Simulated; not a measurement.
# F6Rb2Ti, a composed functional: a self-consistent calculation at fixed positions

Program: an electronic-structure code (development build), plane waves with its own PAW datasets. The cell is a known structure type with other elements put in, at an estimated volume. It was generated, and needn't be a real material.

## Input

Lengths are in Å, energies in eV and positions fractional. Keys for the starting density, mixing and convergence are left out.

```yaml
crystal:
  lattice:
    - [6.07645728, 0.0, 0.0]
    - [-3.03822815, 5.26236958, 0.0]
    - [0.0, 0.0, 4.7546302]
  atoms:
    - { symbol: F, position: [0.167, 0.833, 0.206] }
    - { symbol: F, position: [0.167, 0.334, 0.206] }
    - { symbol: F, position: [0.666, 0.833, 0.206] }
    - { symbol: F, position: [0.833, 0.167, 0.794] }
    - { symbol: F, position: [0.334, 0.167, 0.794] }
    - { symbol: F, position: [0.833, 0.666, 0.794] }
    - { symbol: Rb, position: [0.3333, 0.6667, 0.691] }
    - { symbol: Rb, position: [0.6667, 0.3333, 0.309] }
    - { symbol: Ti, position: [0.0, 0.0, 0.0] }
kpoints:
  mp_grid: { grid: [4, 4, 4], shift: [0.0, 0.0, 0.0] }
magnetization:
  spin_polarized: false
scf:
  occupations: { method: gaussian, width: 0.0199 }
  lower_state_search: "off"
hamiltonian:
  pseudopotentials: { kind: paw }
  xc:
    exchange: { pbe: { weight: 1.0, kappa: 0.499, mu: 0.2377 } }
    correlation: { pbe: { weight: 1.0, beta: 0.0661 } }
basis:
  ecutwfc: 420
```

## Result

- Free energy: -13895.9798 eV per cell, -1543.9978 eV per atom (its zero depends on the PAW datasets)
- Energy extrapolated to zero smearing: -13895.9798 eV per cell
- Valence electrons: 72
- k-points at the start of the run: 24
- Spin: not polarised

Electrons near each atom are the smooth valence density's integral over a sphere (radii in Å: F 0.96, Rb 1.40, Ti 1.40). The spheres may overlap, only waves up to 11 Å⁻¹ are summed, and the values aren't ionic charges.

| Atom | Electrons |
|---|---|
| F 1 | 6.65 |
| F 2 | 6.65 |
| F 3 | 6.65 |
| F 4 | 6.65 |
| F 5 | 6.65 |
| F 6 | 6.65 |
| Rb 7 | 7.44 |
| Rb 8 | 7.44 |
| Ti 9 | 11.16 |

Long-wave Fourier components of the smooth valence density, as its integral over the cell times exp(-iG·r), in electrons:

| h k l | d, Å | Re | Im |
|---|---|---|---|
| 1 0 0 | 5.262 | 9.28 | 0.00 |
| 0 1 0 | 5.262 | 9.28 | 0.00 |
| 1 -1 0 | 5.262 | 9.28 | 0.00 |
| 0 0 1 | 4.755 | 15.1 | 0.00 |
| 1 0 1 | 3.528 | 9.44 | 0.00 |
| 1 0 -1 | 3.528 | 13.0 | 0.00 |
| 0 1 1 | 3.528 | 13.0 | 0.00 |
| 0 1 -1 | 3.528 | 9.44 | 0.00 |
| 1 -1 1 | 3.528 | 13.0 | 0.00 |
| 1 -1 -1 | 3.528 | 9.44 | 0.00 |
| 1 1 0 | 3.038 | 4.48 | 0.00 |
| 1 -2 0 | 3.038 | 4.48 | 0.00 |
| 2 -1 0 | 3.038 | 4.48 | 0.00 |
| 2 0 0 | 2.631 | -12.4 | 0.00 |

This state isn't known to be the ground state.
